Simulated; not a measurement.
# YRbSe2, a composed functional: a self-consistent calculation at fixed positions

Program: an electronic-structure code (development build), plane waves with its own PAW datasets. The cell is a known structure type with other elements put in, at an estimated volume, with no exact symmetry. It was generated, and needn't be a real material.

## Input

Lengths are in Å, energies in eV and positions fractional. Keys for the starting density, mixing and convergence are left out.

```yaml
crystal:
  lattice:
    - [4.35624793, -0.09440444, -0.04644638]
    - [-2.25988095, 3.84197861, 0.04960875]
    - [-2.29275865, 1.36944773, 8.12314331]
  atoms:
    - { symbol: "Y", position: [0.495814, 0.521482, 0.503245] }
    - { symbol: Rb, position: [0.01464, 0.006273, 0.972676] }
    - { symbol: Se, position: [0.261537, 0.798018, 0.666844] }
    - { symbol: Se, position: [0.715606, 0.208576, 0.313492] }
kpoints:
  mp_grid: { grid: [5, 5, 3], shift: [0.0, 0.0, 0.5] }
magnetization:
  spin_polarized: false
scf:
  occupations: { method: fermi_dirac }
  lower_state_search: "off"
hamiltonian:
  pseudopotentials: { kind: paw }
  xc: { exchange: rpw86, correlation: pbe }
basis:
  ecutwfc: 420
```

## Result

- Free energy: -18203.0509 eV per cell, -4550.7627 eV per atom (its zero depends on the PAW datasets)
- Energy extrapolated to zero smearing: -18203.0509 eV per cell
- Valence electrons: 52
- k-points at the start of the run: 38
- Spin: not polarised

Electrons near each atom are the smooth valence density's integral over a sphere (radii in Å: Y 1.40, Rb 1.40, Se 1.40). The spheres may overlap, only waves up to 11 Å⁻¹ are summed, and the values aren't ionic charges.

| Atom | Electrons |
|---|---|
| Y 1 | 8.77 |
| Rb 2 | 7.44 |
| Se 3 | 15.14 |
| Se 4 | 15.05 |

Long-wave Fourier components of the smooth valence density, as its integral over the cell times exp(-iG·r), in electrons:

| h k l | d, Å | Re | Im |
|---|---|---|---|
| 0 0 1 | 8.089 | -15.4 | 0.64 |
| 0 0 2 | 4.045 | -3.42 | -0.31 |
| 1 -1 -1 | 3.814 | 6.82 | -2.12 |
| 0 1 0 | 3.739 | 5.82 | 0.54 |
| 1 0 0 | 3.658 | -4.67 | -0.91 |
| 1 -1 0 | 3.641 | -12.9 | -1.48 |
| 0 1 1 | 3.633 | -12.8 | -1.29 |
| 1 0 -1 | 3.556 | -8.91 | -1.23 |
| 1 -1 -2 | 3.287 | 26.4 | -1.17 |
| 0 1 -1 | 3.196 | 26.7 | -2.97 |
| 1 0 1 | 3.147 | 31.2 | 3.23 |
| 0 1 2 | 3.008 | 11.9 | 3.52 |
| 1 -1 1 | 2.978 | 11.1 | 1.61 |
| 1 0 -2 | 2.962 | 17.5 | -3.04 |

This state isn't known to be the ground state.
